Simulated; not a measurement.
# Nb2Te8, a composed functional: a self-consistent calculation at fixed positions

Program: an electronic-structure code (development build), plane waves with its own PAW datasets. The cell is strained, with displaced atoms. It was generated, and needn't be a real material.

## Input

Lengths are in Å, energies in eV and positions fractional. Keys for the starting density, mixing and convergence are left out.

```yaml
crystal:
  lattice:
    - [6.57141, 0.064085, 0.071246]
    - [0.064085, 6.662482, 0.11311]
    - [0.074951, 0.118993, 7.216991]
  atoms:
    - { symbol: Nb, position: [0.002874, 0.99854, 0.25506] }
    - { symbol: Nb, position: [0.004919, 0.010947, 0.752112] }
    - { symbol: Te, position: [0.153656, 0.290744, 0.016263] }
    - { symbol: Te, position: [0.670031, 0.112273, 0.002417] }
    - { symbol: Te, position: [0.832627, 0.666252, 0.006772] }
    - { symbol: Te, position: [0.351327, 0.848287, 0.997221] }
    - { symbol: Te, position: [0.842973, 0.320744, 0.523975] }
    - { symbol: Te, position: [0.342229, 0.137666, 0.521398] }
    - { symbol: Te, position: [0.17321, 0.672377, 0.472635] }
    - { symbol: Te, position: [0.69496, 0.864914, 0.493206] }
kpoints:
  mp_grid: { grid: [2, 2, 2], shift: [0, 0, 0] }
magnetization:
  spin_polarized: false
scf:
  occupations: { method: fermi_dirac }
hamiltonian:
  pseudopotentials: { kind: paw }
  xc:
    exchange: pbe
    correlation: pbe
    exx: { coeff: 0.455, omega: 0.302 }
basis:
  ecutwfc: 420
```

## Result

The hybrid ran on the mesh above. Its free energy and density were then corrected to a 3×3×3 mesh, by adding the change that a PBE run showed between the two meshes.

- Free energy: -65017.8085 eV per cell, -6501.7809 eV per atom (its zero depends on the PAW datasets)
- Valence electrons: 154
- k-points at the start of the run: 8
- Spin: not polarised

Electrons near each atom are the smooth valence density's integral over a sphere (radii in Å: Nb 1.40, Te 1.40). The spheres may overlap, only waves up to 11 Å⁻¹ are summed, and the values aren't ionic charges.

| Atom | Electrons |
|---|---|
| Nb 1 | 11.07 |
| Nb 2 | 11.03 |
| Te 3 | 14.07 |
| Te 4 | 14.10 |
| Te 5 | 13.96 |
| Te 6 | 14.04 |
| Te 7 | 14.00 |
| Te 8 | 14.04 |
| Te 9 | 13.98 |
| Te 10 | 14.07 |

Long-wave Fourier components of the smooth valence density, as its integral over the cell times exp(-iG·r), in electrons:

| h k l | d, Å | Re | Im |
|---|---|---|---|
| 0 0 1 | 7.213 | 0.20 | -1.03 |
| 0 1 0 | 6.659 | 36.1 | -0.18 |
| 1 0 0 | 6.569 | 23.8 | 1.83 |
| 0 1 1 | 4.976 | 7.00 | 2.71 |
| 1 0 1 | 4.908 | -3.58 | -0.98 |
| 0 1 -1 | 4.814 | -3.01 | -0.31 |
| 1 0 -1 | 4.807 | -0.19 | 2.49 |
| 1 1 0 | 4.721 | -9.13 | -2.41 |
| 1 -1 0 | 4.633 | -5.80 | 4.16 |
| 1 1 1 | 4.022 | -2.57 | -5.81 |
| 1 -1 -1 | 3.913 | 3.02 | 2.84 |
| 1 -1 1 | 3.883 | 6.15 | 1.66 |
| 1 1 -1 | 3.882 | -10.8 | -6.22 |
| 0 0 2 | 3.606 | 68.2 | -3.84 |

This state isn't known to be the ground state.
